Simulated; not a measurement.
# SnCaLi2S4, r2SCAN: a self-consistent calculation at fixed positions

Program: an electronic-structure code (development build), plane waves with its own PAW datasets. The cell is a known structure type with other elements put in, at an estimated volume. It was generated, and needn't be a real material.

## Input

Lengths are in Å, energies in eV and positions fractional. Keys for the starting density, mixing and convergence are left out.

```yaml
crystal:
  lattice:
    - [-3.258262, 3.258262, 3.874293]
    - [3.258262, -3.258262, 3.874293]
    - [3.258262, 3.258262, -3.874293]
  atoms:
    - { symbol: Sn, position: [0.0, 0.0, 0.0] }
    - { symbol: Ca, position: [0.5, 0.5, 0.0] }
    - { symbol: Li, position: [0.25, 0.75, 0.5] }
    - { symbol: Li, position: [0.75, 0.25, 0.5] }
    - { symbol: S, position: [0.03526, 0.03526, 0.4132] }
    - { symbol: S, position: [0.96474, 0.37794, 0.0] }
    - { symbol: S, position: [0.62206, 0.62206, 0.5868] }
    - { symbol: S, position: [0.37794, 0.96474, 0.0] }
kpoints:
  mp_grid: { grid: [4, 4, 4], shift: [0.0, 0.0, 0.0] }
magnetization:
  spin_polarized: false
scf:
  occupations: { method: fermi_dirac }
  lower_state_search: "off"
hamiltonian:
  pseudopotentials: { kind: paw }
  xc: r2scan
basis:
  ecutwfc: 500
```

## Result

- Free energy: -11904.5945 eV per cell, -1488.0743 eV per atom (its zero depends on the PAW datasets)
- Energy extrapolated to zero smearing: -11904.5945 eV per cell
- Valence electrons: 54
- k-points at the start of the run: 13
- Spin: not polarised

Electrons near each atom are the smooth valence density's integral over a sphere (radii in Å: Sn 1.40, Ca 1.40, Li 1.40, S 1.32). The spheres may overlap, only waves up to 11 Å⁻¹ are summed, and the values aren't ionic charges.

| Atom | Electrons |
|---|---|
| Sn 1 | 12.59 |
| Ca 2 | 8.27 |
| Li 3 | 2.91 |
| Li 4 | 2.91 |
| S 5 | 5.46 |
| S 6 | 5.46 |
| S 7 | 5.46 |
| S 8 | 5.46 |

Long-wave Fourier components of the smooth valence density, as its integral over the cell times exp(-iG·r), in electrons:

| h k l | d, Å | Re | Im |
|---|---|---|---|
| 0 1 0 | 4.987 | 5.75 | 0.00 |
| 0 1 -1 | 4.987 | 5.75 | 0.00 |
| 1 0 0 | 4.987 | 5.75 | 0.00 |
| 1 0 -1 | 4.987 | 5.75 | 0.00 |
| 1 -1 0 | 4.608 | 14.6 | 0.00 |
| 0 0 1 | 4.608 | 14.6 | 0.00 |
| 1 1 -1 | 3.874 | 3.80 | 0.00 |
| 1 -1 -1 | 3.258 | 7.90 | 0.00 |
| 1 -1 1 | 3.258 | 7.90 | 0.00 |
| 0 2 -1 | 2.965 | 16.8 | 8.24 |
| 1 1 0 | 2.965 | 16.8 | -8.24 |
| 1 1 -2 | 2.965 | 16.8 | -8.24 |
| 2 0 -1 | 2.965 | 16.8 | 8.24 |
| 0 1 1 | 2.728 | 1.34 | -4.06 |

This state isn't known to be the ground state.
